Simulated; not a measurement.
# Ir2Mo2, a composed functional: a self-consistent calculation at fixed positions

Program: an electronic-structure code (development build), plane waves with its own PAW datasets. The cell is strained, with displaced atoms. It was generated, and needn't be a real material.

## Input

Lengths are in Å, energies in eV and positions fractional. Keys for the starting density, mixing and convergence are left out.

```yaml
crystal:
  lattice:
    - [4.369468, -0.015416, 0.02903]
    - [-0.009579, 2.738486, 0.00814]
    - [0.031488, 0.01421, 4.697927]
  atoms:
    - { symbol: Ir, position: [0.216854, 0.421454, 0.66675] }
    - { symbol: Ir, position: [0.760895, 0.523594, 0.32789] }
    - { symbol: Mo, position: [0.251346, 0.024022, 0.178123] }
    - { symbol: Mo, position: [0.7463, 0.038822, 0.829773] }
kpoints:
  mp_grid: { grid: [3, 4, 2], shift: [0, 0, 0] }
magnetization:
  spin_polarized: false
scf:
  occupations: { method: fermi_dirac, width: 0.0186 }
hamiltonian:
  pseudopotentials: { kind: paw }
  xc:
    exchange: pbe
    correlation: pbe
    exx: { coeff: 0.158, omega: 0.246 }
basis:
  ecutwfc: 420
```

## Result

The hybrid ran on the mesh above. Its free energy and density were then corrected to a 4×7×4 mesh, by adding the change that a PBE run showed between the two meshes.

- Free energy: -33787.6897 eV per cell, -8446.9224 eV per atom (its zero depends on the PAW datasets)
- Valence electrons: 62
- k-points at the start of the run: 14
- Spin: not polarised

Electrons near each atom are the smooth valence density's integral over a sphere (radii in Å: Ir 1.40, Mo 1.40). The spheres may overlap, only waves up to 11 Å⁻¹ are summed, and the values aren't ionic charges.

| Atom | Electrons |
|---|---|
| Ir 1 | 16.50 |
| Ir 2 | 16.45 |
| Mo 3 | 13.09 |
| Mo 4 | 13.11 |

Long-wave Fourier components of the smooth valence density, as its integral over the cell times exp(-iG·r), in electrons:

| h k l | d, Å | Re | Im |
|---|---|---|---|
| 0 0 1 | 4.697 | -3.18 | -0.48 |
| 1 0 0 | 4.369 | 3.27 | 0.25 |
| 1 0 1 | 3.221 | 2.11 | 1.75 |
| 1 0 -1 | 3.178 | -5.19 | -0.58 |
| 0 1 0 | 2.738 | -3.26 | -5.73 |
| 0 1 1 | 2.372 | 16.4 | 0.81 |
| 0 1 -1 | 2.360 | 7.30 | -0.40 |
| 0 0 2 | 2.349 | -14.4 | 0.06 |
| 1 -1 0 | 2.328 | 1.97 | -0.41 |
| 1 1 0 | 2.313 | -5.92 | -1.62 |
| 2 0 0 | 2.184 | -22.5 | -1.91 |
| 1 -1 1 | 2.087 | -19.9 | -0.53 |
| 1 1 1 | 2.085 | -14.6 | -0.05 |
| 1 -1 -1 | 2.084 | 17.1 | 0.69 |

This state isn't known to be the ground state.
